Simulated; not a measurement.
# S2Y2F2, a composed functional: a self-consistent calculation at fixed positions

Program: an electronic-structure code (development build), plane waves with its own PAW datasets. The cell is a known structure type with other elements put in, at an estimated volume. It was generated, and needn't be a real material.

## Input

Lengths are in Å, energies in eV and positions fractional. Keys for the starting density, mixing and convergence are left out.

```yaml
crystal:
  lattice:
    - [4.011597, 0.0, 0.0]
    - [-2.005799, 3.474151, 0.0]
    - [-2.005799, 1.15805, 8.286089]
  atoms:
    - { symbol: S, position: [0.3911, 0.6089, 0.1733] }
    - { symbol: S, position: [0.6089, 0.3911, 0.8267] }
    - { symbol: "Y", position: [0.5, 0.5, 0.5] }
    - { symbol: F, position: [0.1673, 0.8327, 0.5019] }
    - { symbol: F, position: [0.8327, 0.1673, 0.4981] }
    - { symbol: "Y", position: [0.0, 0.0, 0.0] }
kpoints:
  mp_grid: { grid: [5, 5, 2], shift: [0.5, 0.5, 0.0] }
magnetization:
  spin_polarized: false
scf:
  occupations: { method: fermi_dirac }
  lower_state_search: "off"
hamiltonian:
  pseudopotentials: { kind: paw }
  xc: { exchange: { pbe: 0.62, rpw86: 0.38 }, correlation: lda }
basis:
  ecutwfc: 420
```

## Result

- Free energy: -11316.4161 eV per cell, -1886.0693 eV per atom (its zero depends on the PAW datasets)
- Energy extrapolated to zero smearing: -11316.4161 eV per cell
- Valence electrons: 48
- k-points at the start of the run: 18
- Spin: not polarised

Electrons near each atom are the smooth valence density's integral over a sphere (radii in Å: S 1.32, Y 1.40, F 0.96). The spheres may overlap, only waves up to 11 Å⁻¹ are summed, and the values aren't ionic charges.

| Atom | Electrons |
|---|---|
| S 1 | 5.53 |
| S 2 | 5.53 |
| Y 3 | 8.81 |
| F 4 | 6.79 |
| F 5 | 6.79 |
| Y 6 | 8.84 |

Long-wave Fourier components of the smooth valence density, as its integral over the cell times exp(-iG·r), in electrons:

| h k l | d, Å | Re | Im |
|---|---|---|---|
| 0 0 1 | 8.286 | -8.53 | 0.00 |
| 0 0 2 | 4.143 | 21.8 | 0.00 |
| 0 1 0 | 3.441 | 0.63 | 0.00 |
| 1 -1 -1 | 3.441 | 0.63 | 0.00 |
| 1 0 0 | 3.441 | 0.63 | 0.00 |
| 0 1 1 | 3.346 | 7.08 | 0.00 |
| 1 0 -1 | 3.346 | 7.08 | 0.00 |
| 1 -1 0 | 3.346 | 7.08 | 0.00 |
| 0 1 -1 | 3.033 | 0.04 | 0.00 |
| 1 -1 -2 | 3.033 | 0.04 | 0.00 |
| 1 0 1 | 3.033 | 0.04 | 0.00 |
| 0 1 2 | 2.848 | 10.4 | 0.00 |
| 1 0 -2 | 2.848 | 10.4 | 0.00 |
| 1 -1 1 | 2.848 | 10.4 | 0.00 |

This state isn't known to be the ground state.
